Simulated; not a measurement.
# KYSe2, r2SCAN: a self-consistent calculation at fixed positions

Program: an electronic-structure code (development build), plane waves with its own PAW datasets. The cell is a known structure type with other elements put in, at an estimated volume. It was generated, and needn't be a real material.

## Input

Lengths are in Å, energies in eV and positions fractional. Keys for the starting density, mixing and convergence are left out.

```yaml
crystal:
  lattice:
    - [2.103941, 3.644132, 0.0]
    - [-2.103941, 3.644132, 0.0]
    - [-2.103941, 1.214707, 7.743966]
  atoms:
    - { symbol: K, position: [0.5, 0.0, 0.5] }
    - { symbol: "Y", position: [0.0, 0.0, 0.0] }
    - { symbol: Se, position: [0.2653, 0.4694, 0.7959] }
    - { symbol: Se, position: [0.7347, 0.5306, 0.2041] }
kpoints:
  mp_grid: { grid: [5, 5, 3], shift: [0.0, 0.5, 0.0] }
magnetization:
  spin_polarized: false
scf:
  occupations: { method: fermi_dirac, width: 0.046 }
  lower_state_search: "off"
hamiltonian:
  pseudopotentials: { kind: paw }
  xc: r2scan
basis:
  ecutwfc: 500
```

## Result

- Free energy: -16366.6952 eV per cell, -4091.6738 eV per atom (its zero depends on the PAW datasets)
- Energy extrapolated to zero smearing: -16366.6952 eV per cell
- Valence electrons: 52
- k-points at the start of the run: 24
- Spin: not polarised

Electrons near each atom are the smooth valence density's integral over a sphere (radii in Å: K 1.40, Y 1.40, Se 1.40). The spheres may overlap, only waves up to 11 Å⁻¹ are summed, and the values aren't ionic charges.

| Atom | Electrons |
|---|---|
| K 1 | 7.82 |
| Y 2 | 8.71 |
| Se 3 | 15.14 |
| Se 4 | 15.14 |

Long-wave Fourier components of the smooth valence density, as its integral over the cell times exp(-iG·r), in electrons:

| h k l | d, Å | Re | Im |
|---|---|---|---|
| 0 0 1 | 7.744 | 10.1 | 0.00 |
| 0 0 2 | 3.872 | -8.54 | 0.00 |
| 0 1 1 | 3.600 | -1.99 | 0.00 |
| 1 0 0 | 3.600 | -1.99 | 0.00 |
| 1 1 0 | 3.600 | -1.99 | 0.00 |
| 0 1 0 | 3.477 | -11.8 | 0.00 |
| 1 0 -1 | 3.477 | -11.8 | 0.00 |
| 1 1 1 | 3.477 | -11.8 | 0.00 |
| 0 1 2 | 3.087 | 31.2 | 0.00 |
| 1 0 1 | 3.087 | 31.2 | 0.00 |
| 1 1 -1 | 3.087 | 31.2 | 0.00 |
| 0 1 -1 | 2.867 | -9.73 | 0.00 |
| 1 0 -2 | 2.867 | -9.73 | 0.00 |
| 1 1 2 | 2.867 | -9.73 | 0.00 |

This state isn't known to be the ground state.
